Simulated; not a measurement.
# B2Na2P4Cs4, LDA: a self-consistent calculation at fixed positions

Program: an electronic-structure code (development build), plane waves with its own PAW datasets. The cell is a known structure type with other elements put in, then strained and with its atoms displaced. It was generated, and needn't be a real material.

## Input

Lengths are in Å, energies in eV and positions fractional. Keys for the starting density, mixing and convergence are left out.

```yaml
crystal:
  lattice:
    - [-0.052334, -0.148021, 6.307546]
    - [6.701297, 0.010401, -0.054067]
    - [3.388211, 7.513694, -3.348344]
  atoms:
    - { symbol: B, position: [0.751498, 0.499879, 0.995819] }
    - { symbol: B, position: [0.253275, 0.493868, 0.005979] }
    - { symbol: Na, position: [0.252968, 0.00304, 0.004094] }
    - { symbol: Na, position: [0.750075, 0.991715, 0.003061] }
    - { symbol: P, position: [0.593063, 0.6027, 0.187931] }
    - { symbol: P, position: [0.413012, 0.399738, 0.816615] }
    - { symbol: P, position: [0.914968, 0.779589, 0.815896] }
    - { symbol: P, position: [0.098792, 0.213702, 0.193954] }
    - { symbol: Cs, position: [0.821505, 0.412128, 0.649649] }
    - { symbol: Cs, position: [0.181849, 0.58285, 0.352228] }
    - { symbol: Cs, position: [0.661794, 0.070869, 0.350848] }
    - { symbol: Cs, position: [0.326538, 0.936654, 0.650013] }
kpoints:
  mp_grid: { grid: [3, 3, 3], shift: [0.5, 0.0, 0.5] }
magnetization:
  spin_polarized: false
scf:
  occupations: { method: methfessel_paxton, width: 0.082 }
  lower_state_search: "off"
hamiltonian:
  pseudopotentials: { kind: paw }
  xc: lda
total_charge: -2
basis:
  ecutwfc: 420
```

## Result

- Free energy: -28140.7880 eV per cell, -2345.0657 eV per atom (its zero depends on the PAW datasets)
- Energy extrapolated to zero smearing: -28140.7882 eV per cell
- Valence electrons: 82
- k-points at the start of the run: 14
- Spin: not polarised

Electrons near each atom are the smooth valence density's integral over a sphere (radii in Å: B 1.15, Na 1.40, P 1.39, Cs 1.40). The spheres may overlap, only waves up to 11 Å⁻¹ are summed, and the values aren't ionic charges.

| Atom | Electrons |
|---|---|
| B 1 | 2.23 |
| B 2 | 2.24 |
| Na 3 | 8.41 |
| Na 4 | 8.41 |
| P 5 | 4.36 |
| P 6 | 4.37 |
| P 7 | 4.37 |
| P 8 | 4.37 |
| Cs 9 | 6.76 |
| Cs 10 | 6.76 |
| Cs 11 | 6.76 |
| Cs 12 | 6.76 |

Long-wave Fourier components of the smooth valence density, as its integral over the cell times exp(-iG·r), in electrons:

| h k l | d, Å | Re | Im |
|---|---|---|---|
| 0 0 1 | 7.428 | 11.5 | -0.50 |
| 0 1 1 | 6.114 | 7.16 | 0.29 |
| 0 1 0 | 6.102 | 7.15 | -0.20 |
| 1 0 -1 | 5.900 | 0.82 | -0.29 |
| 1 0 0 | 5.708 | -1.13 | -0.44 |
| 1 -1 -1 | 4.628 | 0.42 | 0.09 |
| 1 1 0 | 4.554 | -0.75 | -0.03 |
| 1 -1 -2 | 3.992 | 4.73 | 0.35 |
| 0 1 2 | 3.987 | 11.0 | -0.50 |
| 1 0 -2 | 3.984 | -0.12 | 0.35 |
| 0 1 -1 | 3.978 | 10.9 | 0.81 |
| 1 1 -1 | 3.938 | -5.33 | -0.26 |
| 1 -1 0 | 3.867 | -4.36 | -0.58 |
| 1 1 1 | 3.829 | 3.78 | 0.54 |

This state isn't known to be the ground state.
